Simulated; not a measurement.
# Mn12Y4, a composed functional: a self-consistent calculation at fixed positions

Program: an electronic-structure code (development build), plane waves with its own PAW datasets. The cell is a known structure type with other elements put in, at an estimated volume. It was generated, and needn't be a real material.

## Input

Lengths are in Å, energies in eV and positions fractional. Keys for the starting density, mixing and convergence are left out.

```yaml
crystal:
  lattice:
    - [6.63032, 0.0, 0.0]
    - [0.0, 4.365704, 0.0]
    - [0.0, 0.0, 10.020803]
  atoms:
    - { symbol: Mn, position: [0.2152, 0.25, 0.0499] }
    - { symbol: Mn, position: [0.2848, 0.75, 0.5499] }
    - { symbol: Mn, position: [0.7152, 0.25, 0.4501] }
    - { symbol: Mn, position: [0.7848, 0.75, 0.9501] }
    - { symbol: Mn, position: [0.5362, 0.25, 0.8956] }
    - { symbol: Mn, position: [0.9638, 0.75, 0.3956] }
    - { symbol: Mn, position: [0.0362, 0.25, 0.6044] }
    - { symbol: Mn, position: [0.4638, 0.75, 0.1044] }
    - { symbol: "Y", position: [0.2773, 0.25, 0.3387] }
    - { symbol: "Y", position: [0.2227, 0.75, 0.8387] }
    - { symbol: "Y", position: [0.7773, 0.25, 0.1613] }
    - { symbol: "Y", position: [0.7227, 0.75, 0.6613] }
    - { symbol: Mn, position: [0.9162, 0.25, 0.8549] }
    - { symbol: Mn, position: [0.5838, 0.75, 0.3549] }
    - { symbol: Mn, position: [0.4162, 0.25, 0.6451] }
    - { symbol: Mn, position: [0.0838, 0.75, 0.1451] }
kpoints:
  mp_grid: { grid: [3, 4, 2], shift: [0.0, 0.5, 0.5] }
magnetization:
  spin_polarized: false
scf:
  occupations: { method: gaussian, width: 0.0132 }
  lower_state_search: "off"
hamiltonian:
  pseudopotentials: { kind: paw }
  xc:
    exchange: { pbe: { weight: 1.0, kappa: 0.692, mu: 0.2078 } }
    correlation: pbesol
basis:
  ecutwfc: 420
```

## Result

- Free energy: -62152.7433 eV per cell, -3884.5465 eV per atom (its zero depends on the PAW datasets)
- Energy extrapolated to zero smearing: -62152.7419 eV per cell
- Valence electrons: 224
- k-points at the start of the run: 4
- Spin: not polarised

Electrons near each atom are the smooth valence density's integral over a sphere (radii in Å: Mn 1.40, Y 1.40). The spheres may overlap, only waves up to 11 Å⁻¹ are summed, and the values aren't ionic charges.

| Atom | Electrons |
|---|---|
| Mn 1 | 14.45 |
| Mn 2 | 14.45 |
| Mn 3 | 14.45 |
| Mn 4 | 14.45 |
| Mn 5 | 14.33 |
| Mn 6 | 14.33 |
| Mn 7 | 14.33 |
| Mn 8 | 14.33 |
| Y 9 | 8.91 |
| Y 10 | 8.91 |
| Y 11 | 8.91 |
| Y 12 | 8.91 |
| Mn 13 | 14.46 |
| Mn 14 | 14.46 |
| Mn 15 | 14.46 |
| Mn 16 | 14.46 |

Long-wave Fourier components of the smooth valence density, as its integral over the cell times exp(-iG·r), in electrons:

| h k l | d, Å | Re | Im |
|---|---|---|---|
| 1 0 1 | 5.529 | 1.14 | 0.00 |
| 1 0 -1 | 5.529 | 1.14 | 0.00 |
| 0 0 2 | 5.010 | 28.1 | 0.00 |
| 0 1 1 | 4.002 | 29.1 | 0.00 |
| 0 1 -1 | 4.002 | -29.1 | 0.00 |
| 1 0 2 | 3.997 | -37.1 | 0.00 |
| 1 0 -2 | 3.997 | 37.1 | 0.00 |
| 1 1 1 | 3.426 | -7.27 | 0.00 |
| 1 1 -1 | 3.426 | -7.27 | 0.00 |
| 1 -1 1 | 3.426 | 7.27 | 0.00 |
| 1 -1 -1 | 3.426 | 7.27 | 0.00 |
| 2 0 0 | 3.315 | -0.60 | 0.00 |
| 2 0 1 | 3.147 | -17.3 | 0.00 |
| 2 0 -1 | 3.147 | 17.3 | 0.00 |

This state isn't known to be the ground state.
